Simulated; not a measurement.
# Zn2Sr2Sb2, PBE: a self-consistent calculation at fixed positions

Program: an electronic-structure code (development build), plane waves with its own PAW datasets. The cell is a known structure type with other elements put in, at an estimated volume. It was generated, and needn't be a real material.

## Input

Lengths are in Å, energies in eV and positions fractional. Keys for the starting density, mixing and convergence are left out.

```yaml
crystal:
  lattice:
    - [4.663191, 0.0, 0.0]
    - [0.0, 4.663191, 0.0]
    - [0.0, 0.0, 7.866508]
  atoms:
    - { symbol: Zn, position: [0.75, 0.25, 0.5] }
    - { symbol: Zn, position: [0.25, 0.75, 0.5] }
    - { symbol: Sr, position: [0.25, 0.25, 0.153] }
    - { symbol: Sr, position: [0.75, 0.75, 0.847] }
    - { symbol: Sb, position: [0.25, 0.25, 0.721] }
    - { symbol: Sb, position: [0.75, 0.75, 0.279] }
kpoints:
  mp_grid: { grid: [4, 4, 3], shift: [0.0, 0.0, 0.0] }
magnetization:
  spin_polarized: false
scf:
  occupations: { method: cold, width: 0.2783 }
  lower_state_search: "off"
hamiltonian:
  pseudopotentials: { kind: paw }
  xc: pbe
basis:
  ecutwfc: 420
```

## Result

- Free energy: -26698.4116 eV per cell, -4449.7353 eV per atom (its zero depends on the PAW datasets)
- Energy extrapolated to zero smearing: -26698.4032 eV per cell
- Valence electrons: 74
- k-points at the start of the run: 12
- Spin: not polarised

Electrons near each atom are the smooth valence density's integral over a sphere (radii in Å: Zn 1.40, Sr 1.40, Sb 1.40). The spheres may overlap, only waves up to 11 Å⁻¹ are summed, and the values aren't ionic charges.

| Atom | Electrons |
|---|---|
| Zn 1 | 11.05 |
| Zn 2 | 11.05 |
| Sr 3 | 8.02 |
| Sr 4 | 8.02 |
| Sb 5 | 13.12 |
| Sb 6 | 13.12 |

Long-wave Fourier components of the smooth valence density, as its integral over the cell times exp(-iG·r), in electrons:

| h k l | d, Å | Re | Im |
|---|---|---|---|
| 0 0 1 | 7.867 | -17.6 | 0.00 |
| 0 1 1 | 4.011 | 11.5 | 0.00 |
| 0 1 -1 | 4.011 | -11.5 | 0.00 |
| 1 0 1 | 4.011 | 11.5 | 0.00 |
| 1 0 -1 | 4.011 | -11.5 | 0.00 |
| 0 0 2 | 3.933 | -5.27 | 0.00 |
| 1 1 0 | 3.297 | -11.6 | 0.00 |
| 1 -1 0 | 3.297 | 11.6 | 0.00 |
| 1 1 1 | 3.041 | -19.1 | 0.00 |
| 1 1 -1 | 3.041 | -19.1 | 0.00 |
| 1 -1 1 | 3.041 | 19.1 | 0.00 |
| 1 -1 -1 | 3.041 | 19.1 | 0.00 |
| 0 1 2 | 3.007 | -15.0 | 0.00 |
| 0 1 -2 | 3.007 | 15.0 | 0.00 |

This state isn't known to be the ground state.
